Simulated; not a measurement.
# Er2Rb2S4, PBE: a self-consistent calculation at fixed positions

Program: an electronic-structure code (development build), plane waves with its own PAW datasets. The cell is a known structure type with other elements put in, at an estimated volume. It was generated, and needn't be a real material.

## Input

Lengths are in Å, energies in eV and positions fractional. Keys for the starting density, mixing and convergence are left out.

```yaml
crystal:
  lattice:
    - [4.00952031, 0.0, 0.0]
    - [-4.00951931, 6.94470598, 0.0]
    - [-2.00475966, 1.15745133, 7.54327949]
  atoms:
    - { symbol: Er, position: [0.5, 0.25, 0.5] }
    - { symbol: Er, position: [0.5, 0.75, 0.5] }
    - { symbol: Rb, position: [0.0, 0.0, 0.0] }
    - { symbol: Rb, position: [0.0, 0.5, 0.0] }
    - { symbol: S, position: [0.2309, 0.38455, 0.6927] }
    - { symbol: S, position: [0.2309, 0.88455, 0.6927] }
    - { symbol: S, position: [0.7691, 0.11545, 0.3073] }
    - { symbol: S, position: [0.7691, 0.61545, 0.3073] }
kpoints:
  mp_grid: { grid: [5, 3, 3], shift: [0.5, 0.5, 0.5] }
magnetization:
  spin_polarized: true
scf:
  occupations: { method: fermi_dirac, width: 0.1275 }
hamiltonian:
  pseudopotentials: { kind: paw }
  xc: pbe
basis:
  ecutwfc: 420
```

## Result

- Free energy: -34331.3700 eV per cell, -4291.4212 eV per atom (its zero depends on the PAW datasets)
- Energy extrapolated to zero smearing: -34331.2800 eV per cell
- Valence electrons: 86
- k-points at the start of the run: 23 (the crystal's symmetry wasn't imposed)
- Spin: collinear
- Total spin moment of the cell: about 0.0 μB

Electrons near each atom are the smooth valence density's integral over a sphere (radii in Å: Er 1.40, Rb 1.40, S 1.32). The spheres may overlap, only waves up to 11 Å⁻¹ are summed, and the values aren't ionic charges. The spin moments are the program's own, from other spheres that don't overlap.

| Atom | Electrons | Spin moment, μB |
|---|---|---|
| Er 1 | 19.86 | -2.78 |
| Er 2 | 19.86 | 2.78 |
| Rb 3 | 7.50 | 0.00 |
| Rb 4 | 7.50 | 0.00 |
| S 5 | 5.39 | -0.01 |
| S 6 | 5.39 | 0.01 |
| S 7 | 5.39 | -0.01 |
| S 8 | 5.39 | 0.01 |

Long-wave Fourier components of the smooth valence density, as its integral over the cell times exp(-iG·r), in electrons:

| h k l | d, Å | Re | Im |
|---|---|---|---|
| 0 0 1 | 7.543 | -32.5 | 0.00 |
| 0 0 2 | 3.772 | 32.1 | 0.00 |
| 0 2 0 | 3.432 | -19.7 | 0.00 |
| 1 0 0 | 3.432 | -19.8 | 0.00 |
| 1 -2 -1 | 3.432 | -19.8 | 0.00 |
| 0 2 1 | 3.320 | 27.7 | 0.00 |
| 1 0 -1 | 3.320 | 27.8 | 0.00 |
| 1 -2 0 | 3.320 | 27.8 | 0.00 |
| 0 2 -1 | 2.959 | 46.2 | 0.00 |
| 1 0 1 | 2.959 | 46.2 | 0.00 |
| 1 -2 -2 | 2.959 | 46.2 | 0.00 |
| 0 2 2 | 2.755 | -14.7 | 0.00 |
| 1 0 -2 | 2.755 | -14.7 | 0.00 |
| 1 -2 1 | 2.755 | -14.7 | 0.00 |

This state isn't known to be the ground state. An open f shell has many self-consistent states, and a run often ends in a higher one.
